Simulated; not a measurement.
# Na3SO4F, PBE: a self-consistent calculation at fixed positions

Program: an electronic-structure code (development build), plane waves with its own PAW datasets. The cell matches entry 9000296 of the Crystallography Open Database, at 1.033 times its volume per atom.

## Input

Lengths are in Å, energies in eV and positions fractional. Keys for the starting density, mixing and convergence are left out.

```yaml
crystal:
  lattice:
    - [4.898723, 0.0, 0.0]
    - [-0.153876, 4.896307, 0.0]
    - [-0.153876, -0.158789, 4.893729]
  atoms:
    - { symbol: Na, position: [0.5, 0.5, 0.0] }
    - { symbol: Na, position: [0.0, 0.5, 0.5] }
    - { symbol: Na, position: [0.5, 0.0, 0.5] }
    - { symbol: S, position: [0.496, 0.496, 0.496] }
    - { symbol: O, position: [0.315, 0.315, 0.315] }
    - { symbol: O, position: [0.671, 0.671, 0.325] }
    - { symbol: O, position: [0.325, 0.671, 0.671] }
    - { symbol: O, position: [0.671, 0.325, 0.671] }
    - { symbol: F, position: [0.0, 0.0, 0.0] }
kpoints:
  mp_grid: { grid: [4, 4, 4], shift: [0.0, 0.0, 0.0] }
magnetization:
  spin_polarized: false
scf:
  occupations: { method: fermi_dirac }
  lower_state_search: "off"
hamiltonian:
  pseudopotentials: { kind: paw }
  xc: pbe
basis:
  ecutwfc: 420
```

## Result

- Free energy: -8437.6873 eV per cell, -937.5208 eV per atom (its zero depends on the PAW datasets)
- Energy extrapolated to zero smearing: -8437.6873 eV per cell
- Valence electrons: 64
- k-points at the start of the run: 13
- Spin: not polarised

Electrons near each atom are the smooth valence density's integral over a sphere (radii in Å: Na 1.40, S 1.32, O 0.95, F 0.96). The spheres may overlap, only waves up to 11 Å⁻¹ are summed, and the values aren't ionic charges.

| Atom | Electrons |
|---|---|
| Na 1 | 9.33 |
| Na 2 | 9.33 |
| Na 3 | 9.33 |
| S 4 | 10.29 |
| O 5 | 6.00 |
| O 6 | 6.02 |
| O 7 | 6.02 |
| O 8 | 6.02 |
| F 9 | 6.62 |

Long-wave Fourier components of the smooth valence density, as the integral over the cell of the density times exp(-iG·r), in electrons:

| h k l | d, Å | Re | Im |
|---|---|---|---|
| 1 0 0 | 4.894 | -14.9 | -0.36 |
| 0 0 1 | 4.894 | -14.9 | -0.36 |
| 0 1 0 | 4.894 | -14.9 | -0.36 |
| 0 1 -1 | 3.518 | 6.19 | 0.00 |
| 1 0 -1 | 3.518 | 6.19 | 0.00 |
| 1 -1 0 | 3.518 | 6.19 | 0.00 |
| 1 1 0 | 3.406 | 5.53 | -0.13 |
| 0 1 1 | 3.406 | 5.53 | -0.13 |
| 1 0 1 | 3.406 | 5.53 | -0.13 |
| 1 1 -1 | 2.856 | 21.6 | -12.4 |
| 1 -1 1 | 2.856 | 21.6 | -12.4 |
| 1 -1 -1 | 2.856 | 21.6 | 12.4 |
| 1 1 1 | 2.738 | 20.3 | 12.4 |
| 2 0 0 | 2.447 | 15.6 | -0.44 |

This state isn't known to be the ground state.
